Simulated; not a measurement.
# S4Mn2Ag2, r2SCAN: a self-consistent calculation at fixed positions

Program: an electronic-structure code (development build), plane waves with its own PAW datasets. The cell is a known structure type with other elements put in, at an estimated volume. It was generated, and needn't be a real material.

## Input

Lengths are in Å, energies in eV and positions fractional. Keys for the starting density, mixing and convergence are left out.

```yaml
crystal:
  lattice:
    - [3.896183, 3.887936, 0.0]
    - [3.896183, -3.887936, 0.0]
    - [3.75099, 0.0, -4.729183]
  atoms:
    - { symbol: S, position: [0.998, 0.68, 0.773] }
    - { symbol: S, position: [0.68, 0.998, 0.273] }
    - { symbol: Mn, position: [0.6173, 0.3747, 0.989] }
    - { symbol: Mn, position: [0.3747, 0.6173, 0.489] }
    - { symbol: S, position: [0.511, 0.275, 0.713] }
    - { symbol: S, position: [0.275, 0.511, 0.213] }
    - { symbol: Ag, position: [0.0947, 0.9053, 0.0] }
    - { symbol: Ag, position: [0.9053, 0.0947, 0.5] }
kpoints:
  mp_grid: { grid: [4, 4, 4], shift: [0.0, 0.0, 0.5] }
magnetization:
  spin_polarized: true
  magnetic_field: -23.76
scf:
  occupations: { method: gaussian, width: 0.1499 }
hamiltonian:
  pseudopotentials: { kind: paw }
  xc: r2scan
basis:
  ecutwfc: 500
```

## Result

- Free energy: -26642.2897 eV per cell, -3330.2862 eV per atom (its zero depends on the PAW datasets)
- Energy extrapolated to zero smearing: -26642.2756 eV per cell
- Valence electrons: 92
- k-points at the start of the run: 20
- Spin: collinear
- Total spin moment of the cell: about -8.0 μB

Electrons near each atom are the smooth valence density's integral over a sphere (radii in Å: S 1.32, Mn 1.40, Ag 1.40). The spheres may overlap, only waves up to 11 Å⁻¹ are summed, and the values aren't ionic charges. The spin moments are the program's own, from other spheres that don't overlap.

| Atom | Electrons | Spin moment, μB |
|---|---|---|
| S 1 | 5.73 | 0.01 |
| S 2 | 5.73 | 0.01 |
| Mn 3 | 14.93 | -3.38 |
| Mn 4 | 14.93 | -3.38 |
| S 5 | 5.66 | 0.01 |
| S 6 | 5.66 | 0.01 |
| Ag 7 | 18.27 | 0.00 |
| Ag 8 | 18.27 | 0.00 |

Long-wave Fourier components of the smooth valence density, as its integral over the cell times exp(-iG·r), in electrons:

| h k l | d, Å | Re | Im |
|---|---|---|---|
| 0 1 0 | 4.802 | 5.55 | -0.47 |
| 1 0 0 | 4.802 | 5.55 | -0.47 |
| 0 1 1 | 4.712 | 0.53 | -0.49 |
| 1 0 1 | 4.712 | -0.53 | 0.49 |
| 1 -1 0 | 3.888 | 9.61 | 0.00 |
| 1 1 0 | 3.053 | 45.2 | 11.2 |
| 1 -1 1 | 3.003 | 11.3 | -43.5 |
| 1 -1 -1 | 3.003 | -11.3 | -43.5 |
| 1 1 2 | 2.962 | 47.2 | -6.33 |
| 0 1 -1 | 2.762 | -1.80 | 1.97 |
| 1 0 -1 | 2.762 | 1.80 | -1.97 |
| 0 2 1 | 2.752 | -1.04 | 33.0 |
| 2 0 1 | 2.752 | 1.04 | -33.0 |
| 0 1 2 | 2.710 | 5.14 | -0.92 |

This state isn't known to be the ground state.
